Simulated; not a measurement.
# SBeO4, r2SCAN: a self-consistent calculation at fixed positions

Program: an electronic-structure code (development build), plane waves with its own PAW datasets. The cell matches entry 1528540 of the Crystallography Open Database, at 1.039 times its volume per atom.

## Input

Lengths are in Å, energies in eV and positions fractional. Keys for the starting density, mixing and convergence are left out.

```yaml
crystal:
  lattice:
    - [0.0, 4.547496, 0.0]
    - [4.547496, 0.0, 0.0]
    - [2.273748, 2.273748, -3.494179]
  atoms:
    - { symbol: S, position: [0.0, 0.0, 0.0] }
    - { symbol: Be, position: [0.75, 0.25, 0.5] }
    - { symbol: O, position: [0.364, 0.002, 0.74] }
    - { symbol: O, position: [0.998, 0.104, 0.26] }
    - { symbol: O, position: [0.896, 0.258, 0.74] }
    - { symbol: O, position: [0.742, 0.636, 0.26] }
kpoints:
  mp_grid: { grid: [5, 5, 5], shift: [0.0, 0.0, 0.5] }
magnetization:
  spin_polarized: false
scf:
  occupations: { method: fermi_dirac }
  lower_state_search: "off"
hamiltonian:
  pseudopotentials: { kind: paw }
  xc: r2scan
basis:
  ecutwfc: 500
```

## Result

- Free energy: -3274.6149 eV per cell, -545.7692 eV per atom (its zero depends on the PAW datasets)
- Energy extrapolated to zero smearing: -3274.6149 eV per cell
- Valence electrons: 32
- k-points at the start of the run: 21
- Spin: not polarised

Electrons near each atom are the smooth valence density's integral over a sphere (radii in Å: S 1.32, Be 1.31, O 0.95). The spheres may overlap, only waves up to 11 Å⁻¹ are summed, and the values aren't ionic charges.

| Atom | Electrons |
|---|---|
| S 1 | 9.35 |
| Be 2 | 5.02 |
| O 3 | 5.99 |
| O 4 | 5.99 |
| O 5 | 5.99 |
| O 6 | 5.99 |

Long-wave Fourier components of the smooth valence density, as its integral over the cell times exp(-iG·r), in electrons:

| h k l | d, Å | Re | Im |
|---|---|---|---|
| 0 1 0 | 3.812 | 8.51 | -5.09 |
| 0 1 1 | 3.812 | 8.51 | 5.09 |
| 1 0 0 | 3.812 | 8.51 | 5.09 |
| 1 0 1 | 3.812 | 8.51 | -5.09 |
| 0 0 1 | 3.494 | 0.89 | 0.00 |
| 1 1 1 | 3.216 | 3.19 | 0.00 |
| 1 -1 0 | 3.216 | 3.19 | 0.00 |
| 1 1 0 | 2.366 | 1.42 | -10.7 |
| 1 1 2 | 2.366 | 1.42 | 10.7 |
| 1 -1 1 | 2.366 | 1.42 | -10.7 |
| 1 -1 -1 | 2.366 | 1.42 | 10.7 |
| 0 2 1 | 2.274 | -5.84 | 0.00 |
| 2 0 1 | 2.274 | -5.84 | 0.00 |
| 0 1 2 | 2.073 | -3.13 | 2.37 |

This state isn't known to be the ground state.
